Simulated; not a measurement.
# Fe6Pd2, a composed functional: a self-consistent calculation at fixed positions

Program: an electronic-structure code (development build), plane waves with its own PAW datasets. The cell is a slab in vacuum. It was generated, and needn't be a real material.

## Input

Lengths are in Å, energies in eV and positions fractional. Keys for the starting density, mixing and convergence are left out.

```yaml
crystal:
  lattice:
    - [3.868351, 0.0, 0.0]
    - [-0.038154, 3.91401, 0.0]
    - [0.0, 0.0, 22.81639736]
  atoms:
    - { symbol: Fe, position: [0.938663, 0.427602, 0.45778186] }
    - { symbol: Fe, position: [0.881799, 0.403762, 0.61540509] }
    - { symbol: Fe, position: [0.513791, 0.939682, 0.46061397] }
    - { symbol: Fe, position: [0.434552, 0.812508, 0.62746091] }
    - { symbol: Fe, position: [0.388816, 0.490661, 0.37253909] }
    - { symbol: Fe, position: [0.583036, 0.454591, 0.52944441] }
    - { symbol: Pd, position: [0.975204, 0.032834, 0.3838684] }
    - { symbol: Pd, position: [0.926881, 0.949833, 0.54707933] }
kpoints:
  mp_grid: { grid: [5, 5, 1], shift: [0.5, 0.0, 0.0] }
magnetization:
  spin_polarized: false
scf:
  occupations: { method: fermi_dirac }
  lower_state_search: "off"
hamiltonian:
  pseudopotentials: { kind: paw }
  xc:
    exchange: { pbe: { weight: 1.0, kappa: 1.148, mu: 0.1471 } }
    correlation: pbe
efield:
  axis: 3
  dipole_correction: true
basis:
  ecutwfc: 420
```

## Result

- Free energy: -40555.3367 eV per cell, -5069.4171 eV per atom (its zero depends on the PAW datasets)
- Energy extrapolated to zero smearing: -40554.8974 eV per cell
- Valence electrons: 132
- k-points at the start of the run: 13
- Spin: not polarised

Electrons near each atom are the smooth valence density's integral over a sphere (radii in Å: Fe 1.40, Pd 1.40). The spheres may overlap, only waves up to 11 Å⁻¹ are summed, and the values aren't ionic charges.

| Atom | Electrons |
|---|---|
| Fe 1 | 15.90 |
| Fe 2 | 15.59 |
| Fe 3 | 15.64 |
| Fe 4 | 15.23 |
| Fe 5 | 15.27 |
| Fe 6 | 16.06 |
| Pd 7 | 17.34 |
| Pd 8 | 17.49 |

Long-wave Fourier components of the smooth valence density, as the integral over the cell of the density times exp(-iG·r), in electrons:

| h k l | d, Å | Re | Im |
|---|---|---|---|
| 0 0 1 | 22.816 | -111 | -1.29 |
| 0 0 2 | 11.408 | 58.9 | 1.79 |
| 0 0 3 | 7.606 | -4.57 | -1.29 |
| 0 0 4 | 5.704 | -26.6 | 0.34 |
| 0 0 5 | 4.563 | 25.5 | 0.24 |
| 0 1 0 | 3.914 | -4.08 | 0.72 |
| 1 0 0 | 3.868 | 1.54 | 16.0 |
| 0 1 1 | 3.858 | -4.21 | -1.49 |
| 0 1 -1 | 3.858 | 9.76 | 1.83 |
| 1 0 1 | 3.814 | -9.84 | -19.2 |
| 1 0 -1 | 3.814 | 6.15 | -14.0 |
| 0 0 6 | 3.803 | -3.15 | -0.03 |
| 0 1 2 | 3.702 | 9.80 | 1.05 |
| 0 1 -2 | 3.702 | -9.52 | -5.13 |

This state isn't known to be the ground state. Spin polarisation was switched off, and a magnetic state may lie much lower.
